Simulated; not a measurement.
# Fe4Yb, a composed functional: a self-consistent calculation at fixed positions

Program: an electronic-structure code (development build), plane waves with its own PAW datasets. The cell is a crystal's, with a point defect. It was generated, and needn't be a real material.

## Input

Lengths are in Å, energies in eV and positions fractional. Keys for the starting density, mixing and convergence are left out.

```yaml
crystal:
  lattice:
    - [0.08762, 3.374798, 3.623667]
    - [3.79294, -0.08966, 3.800946]
    - [3.636777, 3.395914, 0.066503]
  atoms:
    - { symbol: Fe, position: [0.628534, 0.627098, 0.617752] }
    - { symbol: Fe, position: [0.130586, 0.588668, 0.666523] }
    - { symbol: Fe, position: [0.625291, 0.613613, 0.14758] }
    - { symbol: Fe, position: [0.643342, 0.119893, 0.655308] }
    - { symbol: Yb, position: [0.964567, 0.012612, 0.992251] }
kpoints:
  mp_grid: { grid: [3, 3, 3], shift: [0, 0, 0] }
magnetization:
  spin_polarized: false
scf:
  occupations: { method: fermi_dirac, width: 0.0321 }
hamiltonian:
  pseudopotentials: { kind: paw }
  xc: { exchange: pbesol, correlation: pbesol, exx: { coeff: 0.113 } }
basis:
  ecutwfc: 420
```

## Result

The hybrid ran on the mesh above. Its free energy and density were then corrected to a 5×4×5 mesh, by adding the change that a PBEsol run showed between the two meshes.

- Free energy: -31489.4410 eV per cell, -6297.8882 eV per atom (its zero depends on the PAW datasets)
- Valence electrons: 88
- k-points at the start of the run: 14
- Spin: not polarised

Electrons near each atom are the smooth valence density's integral over a sphere (radii in Å: Fe 1.40, Yb 1.40). The spheres may overlap, only waves up to 11 Å⁻¹ are summed, and the values aren't ionic charges.

| Atom | Electrons |
|---|---|
| Fe 1 | 15.63 |
| Fe 2 | 15.64 |
| Fe 3 | 15.65 |
| Fe 4 | 15.63 |
| Yb 5 | 22.15 |

Long-wave Fourier components of the smooth valence density, as its integral over the cell times exp(-iG·r), in electrons:

| h k l | d, Å | Re | Im |
|---|---|---|---|
| 0 1 0 | 4.300 | -1.68 | 14.7 |
| 1 1 1 | 4.156 | -3.43 | -10.6 |
| 0 0 1 | 4.070 | 3.28 | 21.5 |
| 1 0 0 | 4.037 | 1.03 | 23.6 |
| 1 1 0 | 3.672 | 17.1 | 2.39 |
| 0 1 1 | 3.664 | 21.1 | -0.70 |
| 1 0 1 | 3.429 | 18.8 | 4.65 |
| 1 2 1 | 2.684 | 15.4 | 5.94 |
| 0 1 -1 | 2.545 | 13.9 | -2.10 |
| 1 -1 0 | 2.526 | 14.5 | 7.63 |
| 1 0 -1 | 2.512 | 14.9 | -1.03 |
| 1 1 2 | 2.482 | 12.7 | -2.71 |
| 2 1 1 | 2.469 | 12.5 | 2.39 |
| 1 2 0 | 2.264 | 29.6 | 12.2 |

This state isn't known to be the ground state.
